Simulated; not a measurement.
# PbCoO6Sr2, PBE with spin-orbit coupling: a self-consistent calculation at fixed positions

Program: an electronic-structure code (development build), plane waves with its own PAW datasets. The cell is a known structure type with other elements put in, at an estimated volume. It was generated, and needn't be a real material.

## Input

Lengths are in Å, energies in eV and positions fractional. Keys for the starting density, mixing and convergence are left out.

```yaml
crystal:
  lattice:
    - [0.0, 5.795766, 0.0]
    - [5.795766, 0.0, 0.0]
    - [2.897883, 2.897883, -4.13784]
  atoms:
    - { symbol: Pb, position: [0.5, 0.5, 0.0] }
    - { symbol: Co, position: [0.0, 0.0, 0.0] }
    - { symbol: O, position: [0.2277, 0.2861, 0.0] }
    - { symbol: O, position: [0.2861, 0.7723, 0.0] }
    - { symbol: O, position: [0.7723, 0.7139, 0.0] }
    - { symbol: O, position: [0.7139, 0.2277, 0.0] }
    - { symbol: O, position: [0.2571, 0.2571, 0.4858] }
    - { symbol: O, position: [0.7429, 0.7429, 0.5142] }
    - { symbol: Sr, position: [0.75, 0.25, 0.5] }
    - { symbol: Sr, position: [0.25, 0.75, 0.5] }
kpoints:
  mp_grid: { grid: [4, 4, 4], shift: [0.0, 0.0, 0.5] }
magnetization:
  noncollinear: true
  spin_orbit: true
scf:
  occupations: { method: fermi_dirac }
hamiltonian:
  pseudopotentials: { kind: paw_fr }
  xc: pbe
basis:
  ecutwfc: 420
```

## Result

- Free energy: -27564.3165 eV per cell, -2756.4316 eV per atom (its zero depends on the PAW datasets)
- Energy extrapolated to zero smearing: -27564.1937 eV per cell
- Valence electrons: 87
- k-points at the start of the run: 64 (the crystal's symmetry wasn't imposed)
- Spin: spinor wavefunctions, with every site's spin moment under 0.01 μB

Electrons near each atom are the smooth valence density's integral over a sphere (radii in Å: Pb 1.40, Co 1.39, O 0.95, Sr 1.40). The spheres may overlap, only waves up to 11 Å⁻¹ are summed, and the values aren't ionic charges.

| Atom | Electrons |
|---|---|
| Pb 1 | 12.94 |
| Co 2 | 16.35 |
| O 3 | 5.63 |
| O 4 | 5.63 |
| O 5 | 5.63 |
| O 6 | 5.63 |
| O 7 | 5.63 |
| O 8 | 5.63 |
| Sr 9 | 7.96 |
| Sr 10 | 7.96 |

Long-wave Fourier components of the smooth valence density, as its integral over the cell times exp(-iG·r), in electrons:

| h k l | d, Å | Re | Im |
|---|---|---|---|
| 0 1 0 | 4.747 | 2.87 | 0.00 |
| 0 1 1 | 4.747 | 2.87 | 0.00 |
| 1 0 0 | 4.747 | 2.87 | 0.00 |
| 1 0 1 | 4.747 | 2.87 | 0.00 |
| 0 0 1 | 4.138 | 21.6 | 0.00 |
| 1 1 1 | 4.098 | 20.8 | 0.00 |
| 1 -1 0 | 4.098 | 20.8 | 0.00 |
| 1 1 0 | 2.912 | 18.9 | 0.00 |
| 1 1 2 | 2.912 | 18.9 | 0.00 |
| 1 -1 1 | 2.912 | 18.9 | 0.00 |
| 1 -1 -1 | 2.912 | 18.9 | 0.00 |
| 0 2 1 | 2.898 | 20.6 | 0.00 |
| 2 0 1 | 2.898 | 20.6 | 0.00 |
| 0 1 2 | 2.491 | 5.52 | 0.00 |

A later search on this cell and these settings reached a state 32 meV per atom lower, so the state above isn't the ground state.
